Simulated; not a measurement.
# WBr, PBE: a self-consistent calculation at fixed positions

Program: an electronic-structure code (development build), plane waves with its own PAW datasets. The cell is a known structure type with other elements put in, at an estimated volume. It was generated, and needn't be a real material.

## Input

Lengths are in Å, energies in eV and positions fractional. Keys for the starting density, mixing and convergence are left out.

```yaml
crystal:
  lattice:
    - [3.703062, 0.0, 0.0]
    - [0.0, 3.703062, 0.0]
    - [0.0, 0.0, 3.703062]
  atoms:
    - { symbol: W, position: [0.0, 0.0, 0.0] }
    - { symbol: Br, position: [0.5, 0.5, 0.5] }
kpoints:
  mp_grid: { grid: [5, 5, 5], shift: [0.5, 0.5, 0.5] }
magnetization:
  spin_polarized: false
scf:
  occupations: { method: fermi_dirac, width: 0.1499 }
  lower_state_search: "off"
hamiltonian:
  pseudopotentials: { kind: paw }
  xc: pbe
basis:
  ecutwfc: 420
```

## Result

- Free energy: -13163.1429 eV per cell, -6581.5715 eV per atom (its zero depends on the PAW datasets)
- Energy extrapolated to zero smearing: -13163.0011 eV per cell
- Valence electrons: 21
- k-points at the start of the run: 10
- Spin: not polarised

Electrons near each atom are the smooth valence density's integral over a sphere (radii in Å: W 1.40, Br 1.40). The spheres may overlap, only waves up to 11 Å⁻¹ are summed, and the values aren't ionic charges.

| Atom | Electrons |
|---|---|
| W 1 | 11.77 |
| Br 2 | 5.89 |

Long-wave Fourier components of the smooth valence density, as its integral over the cell times exp(-iG·r), in electrons:

| h k l | d, Å | Re | Im |
|---|---|---|---|
| 0 0 1 | 3.703 | 5.05 | 0.00 |
| 0 1 0 | 3.703 | 5.05 | 0.00 |
| 1 0 0 | 3.703 | 5.05 | 0.00 |
| 0 1 1 | 2.619 | 8.14 | 0.00 |
| 0 1 -1 | 2.619 | 8.14 | 0.00 |
| 1 0 1 | 2.619 | 8.14 | 0.00 |
| 1 0 -1 | 2.619 | 8.14 | 0.00 |
| 1 1 0 | 2.619 | 8.14 | 0.00 |
| 1 -1 0 | 2.619 | 8.14 | 0.00 |
| 1 1 1 | 2.138 | 3.42 | 0.00 |
| 1 1 -1 | 2.138 | 3.42 | 0.00 |
| 1 -1 1 | 2.138 | 3.42 | 0.00 |
| 1 -1 -1 | 2.138 | 3.42 | 0.00 |
| 0 0 2 | 1.851 | 3.91 | 0.00 |

This state isn't known to be the ground state.
